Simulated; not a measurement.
# GaBaGeH, BLYP with spin-orbit coupling: a self-consistent calculation at fixed positions

Program: an electronic-structure code (development build), plane waves with its own PAW datasets. The cell is strained, with displaced atoms. It was generated, and needn't be a real material.

## Input

Lengths are in Å, energies in eV and positions fractional. Keys for the starting density, mixing and convergence are left out.

```yaml
crystal:
  lattice:
    - [2.320989, 3.849216, -0.048681]
    - [-2.247841, 3.806984, -0.018874]
    - [-0.035888, -0.046962, 5.390754]
  atoms:
    - { symbol: Ga, position: [0.662306, 0.68176, 0.556664] }
    - { symbol: Ba, position: [0.006812, 0.991639, 0.987885] }
    - { symbol: Ge, position: [0.33107, 0.341181, 0.45304] }
    - { symbol: H, position: [0.673759, 0.689077, 0.882365] }
kpoints:
  mp_grid: { grid: [5, 5, 4], shift: [0.0, 0.0, 0.5] }
magnetization:
  noncollinear: true
  spin_orbit: true
scf:
  occupations: { method: fermi_dirac }
hamiltonian:
  pseudopotentials: { kind: paw_fr }
  xc: blyp
basis:
  ecutwfc: 420
```

## Result

- Free energy: -14089.2398 eV per cell, -3522.3100 eV per atom (its zero depends on the PAW datasets)
- Energy extrapolated to zero smearing: -14089.2333 eV per cell
- Valence electrons: 38
- k-points at the start of the run: 50
- Spin: spinor wavefunctions, with every site's spin moment under 0.01 μB

Electrons near each atom are the smooth valence density's integral over a sphere (radii in Å: Ga 1.40, Ba 1.40, Ge 1.40, H 0.66). The spheres may overlap, only waves up to 11 Å⁻¹ are summed, and the values aren't ionic charges.

| Atom | Electrons |
|---|---|
| Ga 1 | 12.07 |
| Ba 2 | 7.33 |
| Ge 3 | 12.90 |
| H 4 | 0.70 |

Long-wave Fourier components of the smooth valence density, as its integral over the cell times exp(-iG·r), in electrons:

| h k l | d, Å | Re | Im |
|---|---|---|---|
| 0 0 1 | 5.390 | -15.0 | 1.52 |
| 1 0 0 | 3.955 | -6.19 | -0.42 |
| 0 1 0 | 3.891 | -5.65 | 1.06 |
| 1 1 0 | 3.827 | -6.55 | 0.68 |
| 1 0 -1 | 3.220 | 18.8 | 1.48 |
| 1 0 1 | 3.158 | 6.91 | 1.01 |
| 0 1 1 | 3.158 | 6.41 | 1.14 |
| 0 1 -1 | 3.151 | 18.2 | 0.46 |
| 1 1 -1 | 3.146 | 7.00 | -1.09 |
| 1 1 1 | 3.095 | 18.1 | -2.03 |
| 0 0 2 | 2.695 | 16.7 | 0.54 |
| 1 -1 0 | 2.284 | 17.9 | 1.34 |
| 1 0 -2 | 2.248 | -12.1 | -1.24 |
| 2 1 0 | 2.245 | 17.7 | -0.65 |

This state isn't known to be the ground state.
